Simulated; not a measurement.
# TmNi2Si2, a composed functional: a self-consistent calculation at fixed positions

Program: an electronic-structure code (development build), plane waves with its own PAW datasets. The cell is a known structure type with other elements put in, at an estimated volume. It was generated, and needn't be a real material.

## Input

Lengths are in Å, energies in eV and positions fractional. Keys for the starting density, mixing and convergence are left out.

```yaml
crystal:
  lattice:
    - [0.0, 3.87766058, 0.0]
    - [3.87766058, 0.0, 0.0]
    - [1.93883029, 1.93883029, -5.08725901]
  atoms:
    - { symbol: Tm, position: [0.0, 0.0, 0.0] }
    - { symbol: Ni, position: [0.75, 0.25, 0.5] }
    - { symbol: Ni, position: [0.25, 0.75, 0.5] }
    - { symbol: Si, position: [0.3799, 0.3799, 0.2402] }
    - { symbol: Si, position: [0.6201, 0.6201, 0.7598] }
kpoints:
  mp_grid: { grid: [5, 5, 4], shift: [0.0, 0.0, 0.5] }
magnetization:
  spin_polarized: false
scf:
  occupations: { method: fermi_dirac, width: 0.0282 }
  lower_state_search: "off"
hamiltonian:
  pseudopotentials: { kind: paw }
  xc: { exchange: { rpw86: 0.79, slater: 0.21 }, correlation: pbe }
basis:
  ecutwfc: 420
```

## Result

- Free energy: -25858.7378 eV per cell, -5171.7476 eV per atom (its zero depends on the PAW datasets)
- Energy extrapolated to zero smearing: -25858.7156 eV per cell
- Valence electrons: 67
- k-points at the start of the run: 30
- Spin: not polarised

Electrons near each atom are the smooth valence density's integral over a sphere (radii in Å: Tm 1.40, Ni 1.38, Si 1.40). The spheres may overlap, only waves up to 11 Å⁻¹ are summed, and the values aren't ionic charges.

| Atom | Electrons |
|---|---|
| Tm 1 | 20.94 |
| Ni 2 | 17.90 |
| Ni 3 | 17.90 |
| Si 4 | 3.67 |
| Si 5 | 3.67 |

Long-wave Fourier components of the smooth valence density, as its integral over the cell times exp(-iG·r), in electrons:

| h k l | d, Å | Re | Im |
|---|---|---|---|
| 0 0 1 | 5.087 | -12.4 | 0.00 |
| 0 1 0 | 3.623 | 14.9 | 0.00 |
| 0 1 1 | 3.623 | 14.9 | 0.00 |
| 1 0 0 | 3.623 | 14.9 | 0.00 |
| 1 0 1 | 3.623 | 14.9 | 0.00 |
| 1 1 1 | 2.742 | -9.51 | 0.00 |
| 1 -1 0 | 2.742 | -9.51 | 0.00 |
| 0 1 2 | 2.553 | 15.0 | 0.00 |
| 0 1 -1 | 2.553 | 15.0 | 0.00 |
| 1 0 2 | 2.553 | 15.0 | 0.00 |
| 1 0 -1 | 2.553 | 15.0 | 0.00 |
| 0 0 2 | 2.544 | 37.8 | 0.00 |
| 1 1 0 | 2.414 | 37.7 | 0.00 |
| 1 1 2 | 2.414 | 37.7 | 0.00 |

This state isn't known to be the ground state.
